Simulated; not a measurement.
# Sc4Te4Cd2Se2, PBE: a self-consistent calculation at fixed positions

Program: an electronic-structure code (development build), plane waves with its own PAW datasets. The cell is a stack of two films. It was generated, and needn't be a real material.

## Input

Lengths are in Å, energies in eV and positions fractional. Keys for the starting density, mixing and convergence are left out.

```yaml
crystal:
  lattice:
    - [7.010671, 0.057795, 0.077923]
    - [0.035393, 4.306259, 0.002292]
    - [0.125038, 0.006004, 11.330075]
  atoms:
    - { symbol: Sc, position: [0.361713, 0.943783, 0.161017] }
    - { symbol: Sc, position: [0.387983, 0.475752, 0.453973] }
    - { symbol: Sc, position: [0.914469, 0.986319, 0.146679] }
    - { symbol: Sc, position: [0.875334, 0.488939, 0.473569] }
    - { symbol: Te, position: [0.674032, 0.505023, 0.055415] }
    - { symbol: Te, position: [0.637902, 0.982613, 0.359991] }
    - { symbol: Te, position: [0.109295, 0.478215, 0.246062] }
    - { symbol: Te, position: [0.114364, 0.950927, 0.573229] }
    - { symbol: Cd, position: [0.251023, 0.081323, 0.752467] }
    - { symbol: Cd, position: [0.77955, 0.627652, 0.86785] }
    - { symbol: Se, position: [0.640961, 0.125014, 0.76571] }
    - { symbol: Se, position: [0.173763, 0.613806, 0.836048] }
kpoints:
  mp_grid: { grid: [3, 4, 2], shift: [0.5, 0.0, 0.5] }
magnetization:
  spin_polarized: false
scf:
  occupations: { method: cold, width: 0.0496 }
  lower_state_search: "off"
hamiltonian:
  pseudopotentials: { kind: paw }
  xc: pbe
basis:
  ecutwfc: 420
```

## Result

- Free energy: -63914.8052 eV per cell, -5326.2338 eV per atom (its zero depends on the PAW datasets)
- Energy extrapolated to zero smearing: -63914.8072 eV per cell
- Valence electrons: 180
- k-points at the start of the run: 12
- Spin: not polarised

Electrons near each atom are the smooth valence density's integral over a sphere (radii in Å: Sc 1.40, Te 1.40, Cd 1.40, Se 1.40). The spheres may overlap, only waves up to 11 Å⁻¹ are summed, and the values aren't ionic charges.

| Atom | Electrons |
|---|---|
| Sc 1 | 9.41 |
| Sc 2 | 9.39 |
| Sc 3 | 9.56 |
| Sc 4 | 9.40 |
| Te 5 | 14.42 |
| Te 6 | 14.22 |
| Te 7 | 14.28 |
| Te 8 | 14.37 |
| Cd 9 | 19.20 |
| Cd 10 | 19.03 |
| Se 11 | 15.00 |
| Se 12 | 15.22 |

Long-wave Fourier components of the smooth valence density, as its integral over the cell times exp(-iG·r), in electrons:

| h k l | d, Å | Re | Im |
|---|---|---|---|
| 0 0 1 | 11.328 | 5.74 | 15.0 |
| 1 0 0 | 7.009 | 8.25 | 1.29 |
| 1 0 1 | 6.020 | 6.77 | 18.7 |
| 1 0 -1 | 5.902 | -12.0 | 15.6 |
| 0 0 2 | 5.664 | -27.7 | 17.7 |
| 1 0 2 | 4.454 | -17.4 | 13.5 |
| 1 0 -2 | 4.358 | 15.7 | 31.0 |
| 0 1 0 | 4.306 | 1.31 | 8.52 |
| 0 1 1 | 4.026 | -15.0 | 19.8 |
| 0 1 -1 | 4.024 | -18.1 | 1.71 |
| 0 0 3 | 3.776 | -42.3 | -23.0 |
| 1 1 0 | 3.696 | -15.1 | -0.85 |
| 1 -1 0 | 3.642 | -9.23 | -22.8 |
| 1 1 1 | 3.527 | 0.70 | -7.25 |

This state isn't known to be the ground state.
